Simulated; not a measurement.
# Cs6Cr6Cl18, r2SCAN: a self-consistent calculation at fixed positions

Program: an electronic-structure code (development build), plane waves with its own PAW datasets. The cell is a slab in vacuum. It was generated, and needn't be a real material.

## Input

Lengths are in Å, energies in eV and positions fractional. Keys for the starting density, mixing and convergence are left out.

```yaml
crystal:
  lattice:
    - [6.199373, 0.0, 0.0]
    - [0.003438, 7.25378, 0.0]
    - [0.0, 0.0, 33.18639073]
  atoms:
    - { symbol: Cs, position: [0.752556, 0.759796, 0.25612909] }
    - { symbol: Cs, position: [0.682948, 0.275819, 0.44038297] }
    - { symbol: Cs, position: [0.758354, 0.719693, 0.62147634] }
    - { symbol: Cs, position: [0.220754, 0.797872, 0.38633578] }
    - { symbol: Cs, position: [0.313353, 0.252799, 0.56835477] }
    - { symbol: Cs, position: [0.192266, 0.708147, 0.74387091] }
    - { symbol: Cr, position: [0.994376, 0.27556, 0.31332897] }
    - { symbol: Cr, position: [0.002243, 0.756937, 0.50779342] }
    - { symbol: Cr, position: [0.036421, 0.242913, 0.691755] }
    - { symbol: Cr, position: [0.49778, 0.299022, 0.31012147] }
    - { symbol: Cr, position: [0.525715, 0.737747, 0.49979687] }
    - { symbol: Cr, position: [0.472148, 0.269078, 0.69326958] }
    - { symbol: Cl, position: [0.260752, 0.539152, 0.27966463] }
    - { symbol: Cl, position: [0.257934, 0.976584, 0.4646571] }
    - { symbol: Cl, position: [0.265125, 0.491481, 0.6636418] }
    - { symbol: Cl, position: [0.743868, 0.514136, 0.34045652] }
    - { symbol: Cl, position: [0.703292, 0.989064, 0.526954] }
    - { symbol: Cl, position: [0.777701, 0.472141, 0.7165685] }
    - { symbol: Cl, position: [0.258572, 0.226575, 0.36918478] }
    - { symbol: Cl, position: [0.259788, 0.815224, 0.56040694] }
    - { symbol: Cl, position: [0.251167, 0.283044, 0.74290005] }
    - { symbol: Cl, position: [0.815079, 0.027856, 0.3371342] }
    - { symbol: Cl, position: [0.757993, 0.494152, 0.53753082] }
    - { symbol: Cl, position: [0.800233, 0.006674, 0.71639625] }
    - { symbol: Cl, position: [0.270002, 0.958888, 0.27540363] }
    - { symbol: Cl, position: [0.28063, 0.548522, 0.47183242] }
    - { symbol: Cl, position: [0.260066, 0.993968, 0.66138864] }
    - { symbol: Cl, position: [0.750587, 0.202152, 0.26101819] }
    - { symbol: Cl, position: [0.776571, 0.746183, 0.42698579] }
    - { symbol: Cl, position: [0.756685, 0.228763, 0.62225842] }
kpoints:
  mp_grid: { grid: [3, 3, 1], shift: [0.5, 0.5, 0.0] }
magnetization:
  spin_polarized: false
scf:
  occupations: { method: fermi_dirac }
  lower_state_search: "off"
hamiltonian:
  pseudopotentials: { kind: paw }
  xc: r2scan
efield:
  axis: 3
  dipole_correction: true
basis:
  ecutwfc: 500
```

## Result

- Free energy: -73948.5887 eV per cell, -2464.9530 eV per atom (its zero depends on the PAW datasets)
- Energy extrapolated to zero smearing: -73947.9533 eV per cell
- Valence electrons: 264
- k-points at the start of the run: 5
- Spin: not polarised

Electrons near each atom are the smooth valence density's integral over a sphere (radii in Å: Cs 1.40, Cr 1.40, Cl 1.28). The spheres may overlap, only waves up to 11 Å⁻¹ are summed, and the values aren't ionic charges.

| Atom | Electrons |
|---|---|
| Cs 1 | 6.69 |
| Cs 2 | 6.68 |
| Cs 3 | 6.68 |
| Cs 4 | 6.73 |
| Cs 5 | 6.69 |
| Cs 6 | 6.71 |
| Cr 7 | 13.09 |
| Cr 8 | 12.86 |
| Cr 9 | 13.33 |
| Cr 10 | 12.95 |
| Cr 11 | 13.12 |
| Cr 12 | 13.30 |
| Cl 13 | 6.19 |
| Cl 14 | 6.25 |
| Cl 15 | 6.32 |
| Cl 16 | 6.25 |
| Cl 17 | 6.28 |
| Cl 18 | 6.26 |
| Cl 19 | 6.24 |
| Cl 20 | 6.25 |
| Cl 21 | 6.47 |
| Cl 22 | 6.28 |
| Cl 23 | 6.22 |
| Cl 24 | 6.23 |
| Cl 25 | 6.17 |
| Cl 26 | 6.31 |
| Cl 27 | 6.23 |
| Cl 28 | 6.29 |
| Cl 29 | 6.19 |
| Cl 30 | 6.19 |

Long-wave Fourier components of the smooth valence density, as its integral over the cell times exp(-iG·r), in electrons:

| h k l | d, Å | Re | Im |
|---|---|---|---|
| 0 0 1 | 33.186 | -149 | 0.94 |
| 0 0 2 | 16.593 | -33.8 | -0.90 |
| 0 0 3 | 11.062 | 54.8 | 0.55 |
| 0 0 4 | 8.297 | 48.5 | -1.67 |
| 0 1 0 | 7.254 | -4.09 | -19.5 |
| 0 1 1 | 7.087 | 5.82 | -12.0 |
| 0 1 -1 | 7.087 | -5.83 | -6.82 |
| 0 1 2 | 6.646 | 4.45 | 59.7 |
| 0 1 -2 | 6.646 | 8.07 | 62.2 |
| 0 0 5 | 6.637 | -89.1 | 4.67 |
| 1 0 0 | 6.199 | -0.61 | -3.45 |
| 1 0 1 | 6.094 | 18.0 | 2.96 |
| 1 0 -1 | 6.094 | -9.18 | -3.72 |
| 0 1 3 | 6.066 | -9.22 | -67.7 |

This state isn't known to be the ground state.
